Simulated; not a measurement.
# FGe, RPBE with spin-orbit coupling: a self-consistent calculation at fixed positions

Program: an electronic-structure code (development build), plane waves with its own PAW datasets. The cell is a known structure type with other elements put in, then strained and with its atoms displaced. It was generated, and needn't be a real material.

## Input

Lengths are in Å, energies in eV and positions fractional. Keys for the starting density, mixing and convergence are left out.

```yaml
crystal:
  lattice:
    - [-0.00118, 3.285275, 0.038277]
    - [3.197542, -0.00118, 0.013327]
    - [1.58772, 1.612003, -2.5841]
  atoms:
    - { symbol: F, position: [0.467418, 0.388492, 0.165926] }
    - { symbol: Ge, position: [0.960675, 0.947676, 0.047228] }
kpoints:
  mp_grid: { grid: [6, 7, 7], shift: [0.0, 0.0, 0.5] }
magnetization:
  noncollinear: true
  spin_orbit: true
scf:
  occupations: { method: gaussian, width: 0.1571 }
hamiltonian:
  pseudopotentials: { kind: paw_fr }
  xc: rpbe
basis:
  ecutwfc: 420
```

## Result

- Free energy: -5109.2595 eV per cell, -2554.6298 eV per atom (its zero depends on the PAW datasets)
- Energy extrapolated to zero smearing: -5109.2505 eV per cell
- Valence electrons: 21
- k-points at the start of the run: 148
- Spin: spinor wavefunctions, with every site's spin moment under 0.01 μB

Electrons near each atom are the smooth valence density's integral over a sphere (radii in Å: F 0.96, Ge 1.40). The spheres may overlap, only waves up to 11 Å⁻¹ are summed, and the values aren't ionic charges.

| Atom | Electrons |
|---|---|
| F 1 | 6.70 |
| Ge 2 | 12.56 |

Long-wave Fourier components of the smooth valence density, as its integral over the cell times exp(-iG·r), in electrons:

| h k l | d, Å | Re | Im |
|---|---|---|---|
| 1 0 0 | 2.809 | 3.87 | 1.19 |
| 1 0 1 | 2.751 | 5.62 | 3.32 |
| 0 1 0 | 2.736 | 4.66 | -0.36 |
| 0 1 1 | 2.716 | 4.21 | 1.99 |
| 0 0 1 | 2.609 | 10.9 | -6.88 |
| 1 -1 0 | 2.292 | 12.1 | -2.86 |
| 1 1 1 | 2.290 | 12.3 | 1.58 |
| 1 1 0 | 1.740 | 7.55 | 6.19 |
| 1 -1 -1 | 1.731 | 9.19 | 3.11 |
| 1 -1 1 | 1.713 | 6.05 | -5.65 |
| 1 1 2 | 1.703 | 7.60 | -3.12 |
| 2 0 1 | 1.642 | 8.54 | -0.63 |
| 0 2 1 | 1.599 | 8.41 | 3.17 |
| 1 0 -1 | 1.552 | 4.10 | 0.36 |

This state isn't known to be the ground state.
